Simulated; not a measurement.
# Ca2H2I2LuIn2F4Br, PBE: a self-consistent calculation at fixed positions

Program: an electronic-structure code (development build), plane waves with its own PAW datasets. The cell is a stack of two films. It was generated, and needn't be a real material.

## Input

Lengths are in Å, energies in eV and positions fractional. Keys for the starting density, mixing and convergence are left out.

```yaml
crystal:
  lattice:
    - [9.614848, 0.01485, -0.02241]
    - [0.006238, 4.052485, 0.009404]
    - [-0.020644, 0.020623, 8.830143]
  atoms:
    - { symbol: Ca, position: [0.441849, 0.102719, 0.351702] }
    - { symbol: Ca, position: [0.075477, 0.671845, 0.106887] }
    - { symbol: H, position: [0.238048, 0.126446, 0.126424] }
    - { symbol: H, position: [0.266338, 0.653048, 0.32626] }
    - { symbol: I, position: [0.95917, 0.115833, 0.313854] }
    - { symbol: I, position: [0.57368, 0.710652, 0.110245] }
    - { symbol: Lu, position: [0.405474, 0.702002, 0.751825] }
    - { symbol: In, position: [0.107903, 0.252548, 0.674382] }
    - { symbol: In, position: [0.70728, 0.217592, 0.850335] }
    - { symbol: F, position: [0.279386, 0.172449, 0.822889] }
    - { symbol: F, position: [0.227475, 0.700157, 0.629987] }
    - { symbol: F, position: [0.534914, 0.239922, 0.680643] }
    - { symbol: F, position: [0.599591, 0.73639, 0.922244] }
    - { symbol: Br, position: [0.835304, 0.772544, 0.569967] }
kpoints:
  mp_grid: { grid: [2, 5, 2], shift: [0.0, 0.5, 0.5] }
magnetization:
  spin_polarized: false
scf:
  occupations: { method: fermi_dirac }
  lower_state_search: "off"
hamiltonian:
  pseudopotentials: { kind: paw }
  xc: pbe
basis:
  ecutwfc: 420
```

## Result

- Free energy: -50636.8710 eV per cell, -3616.9194 eV per atom (its zero depends on the PAW datasets)
- Energy extrapolated to zero smearing: -50636.8000 eV per cell
- Valence electrons: 142
- k-points at the start of the run: 10
- Spin: not polarised

Electrons near each atom are the smooth valence density's integral over a sphere (radii in Å: Ca 1.40, H 0.66, I 1.40, Lu 1.40, In 1.40, F 0.96, Br 1.40). The spheres may overlap, only waves up to 11 Å⁻¹ are summed, and the values aren't ionic charges.

| Atom | Electrons |
|---|---|
| Ca 1 | 8.32 |
| Ca 2 | 8.40 |
| H 3 | 0.58 |
| H 4 | 0.57 |
| I 5 | 15.16 |
| I 6 | 15.98 |
| Lu 7 | 22.83 |
| In 8 | 11.42 |
| In 9 | 11.39 |
| F 10 | 6.71 |
| F 11 | 6.76 |
| F 12 | 6.69 |
| F 13 | 7.01 |
| Br 14 | 6.03 |

Long-wave Fourier components of the smooth valence density, as its integral over the cell times exp(-iG·r), in electrons:

| h k l | d, Å | Re | Im |
|---|---|---|---|
| 1 0 0 | 9.615 | -21.7 | -9.84 |
| 0 0 1 | 8.830 | 5.39 | 27.5 |
| 1 0 -1 | 6.519 | -34.0 | 35.2 |
| 1 0 1 | 6.488 | -0.65 | -12.4 |
| 2 0 0 | 4.807 | 22.3 | -4.45 |
| 0 0 2 | 4.415 | -38.8 | -6.84 |
| 2 0 -1 | 4.231 | 2.70 | 0.82 |
| 2 0 1 | 4.214 | -5.79 | -43.7 |
| 0 1 0 | 4.052 | 6.02 | 10.6 |
| 1 0 -2 | 4.019 | 19.5 | 22.5 |
| 1 0 2 | 4.005 | -2.32 | 14.4 |
| 1 1 0 | 3.738 | 13.7 | -19.7 |
| 1 -1 0 | 3.730 | 1.31 | 29.0 |
| 0 1 1 | 3.690 | -8.79 | 3.22 |

This state isn't known to be the ground state.
